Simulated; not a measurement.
# K4Si6, a composed functional: a self-consistent calculation at fixed positions

Program: an electronic-structure code (development build), plane waves with its own PAW datasets. The cell is a known structure type with other elements put in, at an estimated volume. It was generated, and needn't be a real material.

## Input

Lengths are in Å, energies in eV and positions fractional. Keys for the starting density, mixing and convergence are left out.

```yaml
crystal:
  lattice:
    - [0.0, 6.339593, 0.0]
    - [6.339593, 0.0, 0.0]
    - [3.169797, 3.169797, -7.574484]
  atoms:
    - { symbol: K, position: [0.25, 0.75, 0.5] }
    - { symbol: Si, position: [0.9941, 0.2891, 0.0118] }
    - { symbol: Si, position: [0.7109, 0.0059, 0.9882] }
    - { symbol: Si, position: [0.9941, 0.6991, 0.0118] }
    - { symbol: Si, position: [0.3009, 0.0059, 0.9882] }
    - { symbol: Si, position: [0.1398, 0.1398, 0.7204] }
    - { symbol: Si, position: [0.8602, 0.8602, 0.2796] }
    - { symbol: K, position: [0.388, 0.388, 0.224] }
    - { symbol: K, position: [0.612, 0.612, 0.776] }
    - { symbol: K, position: [0.75, 0.25, 0.5] }
kpoints:
  mp_grid: { grid: [2, 2, 1], shift: [0, 0, 0] }
magnetization:
  spin_polarized: false
scf:
  occupations: { method: gaussian, width: 0.0824 }
hamiltonian:
  pseudopotentials: { kind: paw }
  xc:
    exchange: pbe
    correlation: pbe
    exx: { coeff: 0.443, omega: 0.138 }
basis:
  ecutwfc: 420
```

## Result

The hybrid ran on the mesh above. Its free energy and density were then corrected to a 3×3×3 mesh, by adding the change that a PBE run showed between the two meshes.

- Free energy: -9972.9146 eV per cell, -997.2915 eV per atom (its zero depends on the PAW datasets)
- Valence electrons: 60
- k-points at the start of the run: 3
- Spin: not polarised

Electrons near each atom are the smooth valence density's integral over a sphere (radii in Å: K 1.40, Si 1.40). The spheres may overlap, only waves up to 11 Å⁻¹ are summed, and the values aren't ionic charges.

| Atom | Electrons |
|---|---|
| K 1 | 7.83 |
| Si 2 | 3.02 |
| Si 3 | 3.02 |
| Si 4 | 3.02 |
| Si 5 | 3.02 |
| Si 6 | 2.90 |
| Si 7 | 2.90 |
| K 8 | 7.82 |
| K 9 | 7.82 |
| K 10 | 7.83 |

Long-wave Fourier components of the smooth valence density, as its integral over the cell times exp(-iG·r), in electrons:

| h k l | d, Å | Re | Im |
|---|---|---|---|
| 0 0 1 | 7.574 | -1.20 | 0.00 |
| 0 1 0 | 5.848 | -3.34 | -0.27 |
| 1 0 0 | 5.848 | -3.34 | 0.27 |
| 1 0 1 | 5.848 | -3.36 | -0.26 |
| 0 1 1 | 5.848 | -3.36 | 0.26 |
| 1 1 1 | 4.483 | 1.87 | 0.00 |
| 1 -1 0 | 4.483 | 1.77 | 0.00 |
| 0 1 2 | 3.950 | 5.48 | 0.54 |
| 0 1 -1 | 3.950 | 5.44 | -0.53 |
| 1 0 2 | 3.950 | 5.48 | -0.54 |
| 1 0 -1 | 3.950 | 5.44 | 0.53 |
| 1 1 0 | 3.858 | 11.2 | 0.00 |
| 1 -1 1 | 3.858 | 11.2 | 0.01 |
| 1 1 2 | 3.858 | 11.2 | 0.00 |

This state isn't known to be the ground state.
